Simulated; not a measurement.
# Ti4C2S2, PBE: a self-consistent calculation at fixed positions

Program: an electronic-structure code (development build), plane waves with its own PAW datasets. The cell is strained, with displaced atoms. It was generated, and needn't be a real material.

## Input

Lengths are in Å, energies in eV and positions fractional. Keys for the starting density, mixing and convergence are left out.

```yaml
crystal:
  lattice:
    - [1.58678, 2.712828, -0.046918]
    - [-1.650766, 2.74977, -0.038719]
    - [-0.028607, -0.17251, 11.224493]
  atoms:
    - { symbol: Ti, position: [0.336056, 0.279749, 0.10778] }
    - { symbol: Ti, position: [0.647194, 0.663958, 0.596846] }
    - { symbol: Ti, position: [0.345407, 0.335251, 0.399738] }
    - { symbol: Ti, position: [0.62752, 0.672995, 0.900296] }
    - { symbol: C, position: [0.054457, 0.999676, 0.004544] }
    - { symbol: C, position: [0.95919, 0.050414, 0.499588] }
    - { symbol: S, position: [0.644748, 0.617895, 0.264921] }
    - { symbol: S, position: [0.32879, 0.336147, 0.747702] }
kpoints:
  mp_grid: { grid: [6, 6, 2], shift: [0.5, 0.0, 0.0] }
magnetization:
  spin_polarized: false
scf:
  occupations: { method: fermi_dirac }
  lower_state_search: "off"
hamiltonian:
  pseudopotentials: { kind: paw }
  xc: pbe
basis:
  ecutwfc: 420
```

## Result

- Free energy: -12313.5132 eV per cell, -1539.1892 eV per atom (its zero depends on the PAW datasets)
- Energy extrapolated to zero smearing: -12313.4719 eV per cell
- Valence electrons: 68
- k-points at the start of the run: 36
- Spin: not polarised

Electrons near each atom are the smooth valence density's integral over a sphere (radii in Å: Ti 1.40, C 1.06, S 1.32). The spheres may overlap, only waves up to 11 Å⁻¹ are summed, and the values aren't ionic charges.

| Atom | Electrons |
|---|---|
| Ti 1 | 11.38 |
| Ti 2 | 11.40 |
| Ti 3 | 11.61 |
| Ti 4 | 11.32 |
| C 5 | 3.97 |
| C 6 | 3.97 |
| S 7 | 5.72 |
| S 8 | 5.62 |

Long-wave Fourier components of the smooth valence density, as its integral over the cell times exp(-iG·r), in electrons:

| h k l | d, Å | Re | Im |
|---|---|---|---|
| 0 0 1 | 11.220 | -1.07 | -0.76 |
| 0 0 2 | 5.610 | 9.66 | 0.45 |
| 0 0 3 | 3.740 | -0.40 | 0.20 |
| 0 1 0 | 2.813 | -10.1 | -1.86 |
| 0 0 4 | 2.805 | -13.6 | -0.27 |
| 1 0 0 | 2.756 | -14.4 | -1.55 |
| 0 1 -1 | 2.736 | 13.5 | 0.78 |
| 1 1 0 | 2.730 | -9.53 | -3.22 |
| 0 1 1 | 2.721 | -8.57 | -0.37 |
| 1 0 -1 | 2.689 | 9.08 | -1.53 |
| 1 1 -1 | 2.672 | -10.9 | -3.05 |
| 1 0 1 | 2.664 | -9.07 | -2.29 |
| 1 1 1 | 2.634 | 8.14 | -0.75 |
| 0 1 -2 | 2.526 | 4.26 | 2.37 |

This state isn't known to be the ground state.
